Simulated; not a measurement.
# CaN2Ge6, PBEsol: a self-consistent calculation at fixed positions

Program: an electronic-structure code (development build), plane waves with its own PAW datasets. The cell is a known structure type with other elements put in, at an estimated volume. It was generated, and needn't be a real material.

## Input

Lengths are in Å, energies in eV and positions fractional. Keys for the starting density, mixing and convergence are left out.

```yaml
crystal:
  lattice:
    - [5.54791, 0.0, 0.0]
    - [-2.773955, 4.804635, 0.0]
    - [0.0, 0.0, 5.316698]
  atoms:
    - { symbol: Ca, position: [0.0, 0.0, 0.0] }
    - { symbol: "N", position: [0.33333, 0.66667, 0.5] }
    - { symbol: "N", position: [0.66667, 0.33333, 0.5] }
    - { symbol: Ge, position: [0.373, 0.0, 0.2899] }
    - { symbol: Ge, position: [0.0, 0.373, 0.2899] }
    - { symbol: Ge, position: [0.627, 0.627, 0.2899] }
    - { symbol: Ge, position: [0.0, 0.627, 0.7101] }
    - { symbol: Ge, position: [0.627, 0.0, 0.7101] }
    - { symbol: Ge, position: [0.373, 0.373, 0.7101] }
kpoints:
  mp_grid: { grid: [4, 4, 4], shift: [0.0, 0.0, 0.0] }
magnetization:
  spin_polarized: false
scf:
  occupations: { method: fermi_dirac, width: 0.0259 }
  lower_state_search: "off"
hamiltonian:
  pseudopotentials: { kind: paw }
  xc: pbesol
basis:
  ecutwfc: 420
```

## Result

- Free energy: -28065.2866 eV per cell, -3118.3652 eV per atom (its zero depends on the PAW datasets)
- Energy extrapolated to zero smearing: -28065.2820 eV per cell
- Valence electrons: 104
- k-points at the start of the run: 13
- Spin: not polarised

Electrons near each atom are the smooth valence density's integral over a sphere (radii in Å: Ca 1.40, N 1.02, Ge 1.40). The spheres may overlap, only waves up to 11 Å⁻¹ are summed, and the values aren't ionic charges.

| Atom | Electrons |
|---|---|
| Ca 1 | 9.09 |
| N 2 | 5.01 |
| N 3 | 5.01 |
| Ge 4 | 13.13 |
| Ge 5 | 13.13 |
| Ge 6 | 13.13 |
| Ge 7 | 13.13 |
| Ge 8 | 13.13 |
| Ge 9 | 13.13 |

Long-wave Fourier components of the smooth valence density, as its integral over the cell times exp(-iG·r), in electrons:

| h k l | d, Å | Re | Im |
|---|---|---|---|
| 0 0 1 | 5.317 | -18.6 | 0.00 |
| 1 0 0 | 4.805 | -5.77 | 0.00 |
| 1 -1 0 | 4.805 | -5.77 | 0.00 |
| 0 1 0 | 4.805 | -5.77 | 0.00 |
| 1 0 1 | 3.565 | 12.1 | 0.00 |
| 1 0 -1 | 3.565 | 12.1 | 0.00 |
| 1 -1 1 | 3.565 | 12.1 | 0.00 |
| 1 -1 -1 | 3.565 | 12.1 | 0.00 |
| 0 1 1 | 3.565 | 12.1 | 0.00 |
| 0 1 -1 | 3.565 | 12.1 | 0.00 |
| 2 -1 0 | 2.774 | -14.6 | 0.00 |
| 1 1 0 | 2.774 | -14.6 | 0.00 |
| 1 -2 0 | 2.774 | -14.6 | 0.00 |
| 0 0 2 | 2.658 | -36.1 | 0.00 |

This state isn't known to be the ground state.
